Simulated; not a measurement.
# Ni4Dy4Sn4, a composed functional: a self-consistent calculation at fixed positions

Program: an electronic-structure code (development build), plane waves with its own PAW datasets. The cell matches entry 1525178 of the Crystallography Open Database, at 0.999 times its volume per atom.

## Input

Lengths are in Å, energies in eV and positions fractional. Keys for the starting density, mixing and convergence are left out.

```yaml
crystal:
  lattice:
    - [7.117961, 0.0, 0.0]
    - [0.0, 4.454098, 0.0]
    - [0.0, 0.0, 7.656731]
  atoms:
    - { symbol: Ni, position: [0.199, 0.25, 0.09] }
    - { symbol: Ni, position: [0.301, 0.75, 0.59] }
    - { symbol: Ni, position: [0.699, 0.25, 0.41] }
    - { symbol: Ni, position: [0.801, 0.75, 0.91] }
    - { symbol: Dy, position: [0.0, 0.25, 0.7] }
    - { symbol: Dy, position: [0.5, 0.75, 0.2] }
    - { symbol: Dy, position: [0.5, 0.25, 0.8] }
    - { symbol: Dy, position: [0.0, 0.75, 0.3] }
    - { symbol: Sn, position: [0.301, 0.25, 0.41] }
    - { symbol: Sn, position: [0.199, 0.75, 0.91] }
    - { symbol: Sn, position: [0.801, 0.25, 0.09] }
    - { symbol: Sn, position: [0.699, 0.75, 0.59] }
kpoints:
  mp_grid: { grid: [3, 4, 3], shift: [0.5, 0.0, 0.0] }
magnetization:
  spin_polarized: false
scf:
  occupations: { method: fermi_dirac }
  lower_state_search: standard
hamiltonian:
  pseudopotentials: { kind: paw }
  xc: { exchange: r2scan, correlation: pbe }
basis:
  ecutwfc: 500
```

## Result

- Free energy: -89986.6098 eV per cell, -7498.8842 eV per atom (its zero depends on the PAW datasets)
- Energy extrapolated to zero smearing: -89985.9961 eV per cell
- Valence electrons: 208
- k-points at the start of the run: 12
- Spin: not polarised

Electrons near each atom are the smooth valence density's integral over a sphere (radii in Å: Ni 1.38, Dy 1.40, Sn 1.40). The spheres may overlap, only waves up to 11 Å⁻¹ are summed, and the values aren't ionic charges.

| Atom | Electrons |
|---|---|
| Ni 1 | 17.67 |
| Ni 2 | 17.67 |
| Ni 3 | 17.67 |
| Ni 4 | 17.67 |
| Dy 5 | 17.84 |
| Dy 6 | 17.84 |
| Dy 7 | 17.84 |
| Dy 8 | 17.84 |
| Sn 9 | 12.52 |
| Sn 10 | 12.52 |
| Sn 11 | 12.52 |
| Sn 12 | 12.52 |

Long-wave Fourier components of the smooth valence density, as its integral over the cell times exp(-iG·r), in electrons:

| h k l | d, Å | Re | Im |
|---|---|---|---|
| 1 0 1 | 5.213 | 8.95 | 0.00 |
| 1 0 -1 | 5.213 | 8.95 | 0.00 |
| 0 1 1 | 3.850 | 2.18 | 0.00 |
| 0 1 -1 | 3.850 | -2.18 | 0.00 |
| 0 0 2 | 3.828 | -4.94 | 0.00 |
| 2 0 0 | 3.559 | -21.2 | 0.00 |
| 1 1 1 | 3.386 | -17.3 | 0.00 |
| 1 1 -1 | 3.386 | -17.3 | 0.00 |
| 1 -1 1 | 3.386 | 17.3 | 0.00 |
| 1 -1 -1 | 3.386 | 17.3 | 0.00 |
| 1 0 2 | 3.372 | -18.6 | 0.00 |
| 1 0 -2 | 3.372 | 18.6 | 0.00 |
| 2 0 1 | 3.227 | -6.91 | 0.00 |
| 2 0 -1 | 3.227 | 6.91 | 0.00 |

This state isn't known to be the ground state.
